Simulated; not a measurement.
# CuWO2, r2SCAN: a self-consistent calculation at fixed positions

Program: an electronic-structure code (development build), plane waves with its own PAW datasets. The cell is a known structure type with other elements put in, at an estimated volume. It was generated, and needn't be a real material.

## Input

Lengths are in Å, energies in eV and positions fractional. Keys for the starting density, mixing and convergence are left out.

```yaml
crystal:
  lattice:
    - [1.700727, 2.945743, 0.0]
    - [-1.700727, 2.945743, 0.0]
    - [0.0, -1.963829, 5.291148]
  atoms:
    - { symbol: Cu, position: [0.0, 0.0, 0.0] }
    - { symbol: W, position: [0.5, 0.5, 0.5] }
    - { symbol: O, position: [0.108, 0.108, 0.324] }
    - { symbol: O, position: [0.892, 0.892, 0.676] }
kpoints:
  mp_grid: { grid: [6, 6, 4], shift: [0.0, 0.0, 0.5] }
magnetization:
  spin_polarized: false
scf:
  occupations: { method: fermi_dirac }
  lower_state_search: "off"
hamiltonian:
  pseudopotentials: { kind: paw }
  xc: r2scan
basis:
  ecutwfc: 500
```

## Result

- Free energy: -18162.7413 eV per cell, -4540.6853 eV per atom (its zero depends on the PAW datasets)
- Energy extrapolated to zero smearing: -18162.6656 eV per cell
- Valence electrons: 45
- k-points at the start of the run: 42
- Spin: not polarised

Electrons near each atom are the smooth valence density's integral over a sphere (radii in Å: Cu 1.40, W 1.40, O 0.95). The spheres may overlap, only waves up to 11 Å⁻¹ are summed, and the values aren't ionic charges.

| Atom | Electrons |
|---|---|
| Cu 1 | 19.61 |
| W 2 | 12.33 |
| O 3 | 5.84 |
| O 4 | 5.84 |

Long-wave Fourier components of the smooth valence density, as its integral over the cell times exp(-iG·r), in electrons:

| h k l | d, Å | Re | Im |
|---|---|---|---|
| 0 0 1 | 5.291 | 1.35 | 0.00 |
| 1 0 0 | 2.896 | 14.0 | 0.00 |
| 0 1 0 | 2.896 | 14.0 | 0.00 |
| 1 1 -1 | 2.896 | 14.0 | 0.00 |
| 1 0 -1 | 2.762 | 22.4 | 0.00 |
| 0 1 -1 | 2.762 | 22.4 | 0.00 |
| 1 1 0 | 2.762 | 22.4 | 0.00 |
| 0 0 2 | 2.646 | 15.0 | 0.00 |
| 0 1 1 | 2.365 | 11.4 | 0.00 |
| 1 0 1 | 2.365 | 11.4 | 0.00 |
| 1 1 -2 | 2.365 | 11.4 | 0.00 |
| 0 1 -2 | 2.159 | 1.10 | 0.00 |
| 1 0 -2 | 2.159 | 1.10 | 0.00 |
| 1 1 1 | 2.159 | 1.10 | 0.00 |

This state isn't known to be the ground state.
